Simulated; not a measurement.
# Ba2CaNiO6, PBE: a self-consistent calculation at fixed positions

Program: an electronic-structure code (development build), plane waves with its own PAW datasets. The cell is a known structure type with other elements put in, then strained and with its atoms displaced. It was generated, and needn't be a real material.

## Input

Lengths are in Å, energies in eV and positions fractional. Keys for the starting density, mixing and convergence are left out.

```yaml
crystal:
  lattice:
    - [-0.024501, 4.182925, 4.088283]
    - [4.204289, -0.01622, 4.080002]
    - [4.189639, 4.159994, -0.00157]
  atoms:
    - { symbol: Ba, position: [0.215799, 0.283337, 0.261969] }
    - { symbol: Ba, position: [0.748489, 0.754167, 0.719267] }
    - { symbol: Ca, position: [0.503831, 0.501718, 0.47769] }
    - { symbol: Ni, position: [0.005809, 0.041728, 0.963207] }
    - { symbol: O, position: [0.770384, 0.201519, 0.247307] }
    - { symbol: O, position: [0.221714, 0.81459, 0.205149] }
    - { symbol: O, position: [0.215843, 0.723207, 0.779938] }
    - { symbol: O, position: [0.774414, 0.189242, 0.811819] }
    - { symbol: O, position: [0.208834, 0.227277, 0.804364] }
    - { symbol: O, position: [0.770126, 0.794208, 0.183813] }
kpoints:
  mp_grid: { grid: [4, 4, 4], shift: [0.5, 0.5, 0.5] }
magnetization:
  spin_polarized: false
scf:
  occupations: { method: fermi_dirac }
  lower_state_search: "off"
hamiltonian:
  pseudopotentials: { kind: paw }
  xc: pbe
basis:
  ecutwfc: 420
```

## Result

- Free energy: -22961.7366 eV per cell, -2296.1737 eV per atom (its zero depends on the PAW datasets)
- Energy extrapolated to zero smearing: -22961.5600 eV per cell
- Valence electrons: 84
- k-points at the start of the run: 32
- Spin: not polarised

Electrons near each atom are the smooth valence density's integral over a sphere (radii in Å: Ba 1.40, Ca 1.40, Ni 1.38, O 0.95). The spheres may overlap, only waves up to 11 Å⁻¹ are summed, and the values aren't ionic charges.

| Atom | Electrons |
|---|---|
| Ba 1 | 7.37 |
| Ba 2 | 7.37 |
| Ca 3 | 8.75 |
| Ni 4 | 19.90 |
| O 5 | 5.58 |
| O 6 | 5.55 |
| O 7 | 5.52 |
| O 8 | 5.68 |
| O 9 | 5.76 |
| O 10 | 5.52 |

Long-wave Fourier components of the smooth valence density, as its integral over the cell times exp(-iG·r), in electrons:

| h k l | d, Å | Re | Im |
|---|---|---|---|
| 1 0 0 | 4.821 | 15.1 | -0.07 |
| 0 1 0 | 4.808 | 13.5 | -3.74 |
| 0 0 1 | 4.786 | 14.8 | 2.21 |
| 1 1 1 | 4.784 | 11.0 | -1.84 |
| 0 1 1 | 4.209 | 21.8 | -1.50 |
| 1 0 1 | 4.179 | 22.5 | 2.87 |
| 1 1 0 | 4.085 | 21.1 | -1.72 |
| 1 -1 0 | 2.980 | 17.7 | 7.09 |
| 1 1 2 | 2.952 | 16.3 | 4.73 |
| 1 0 -1 | 2.935 | 17.2 | -4.82 |
| 1 2 1 | 2.928 | 16.1 | -8.15 |
| 2 1 1 | 2.924 | 16.4 | 1.66 |
| 0 1 -1 | 2.919 | 17.8 | -4.93 |
| 1 -1 -1 | 2.538 | 7.74 | 0.99 |

This state isn't known to be the ground state.
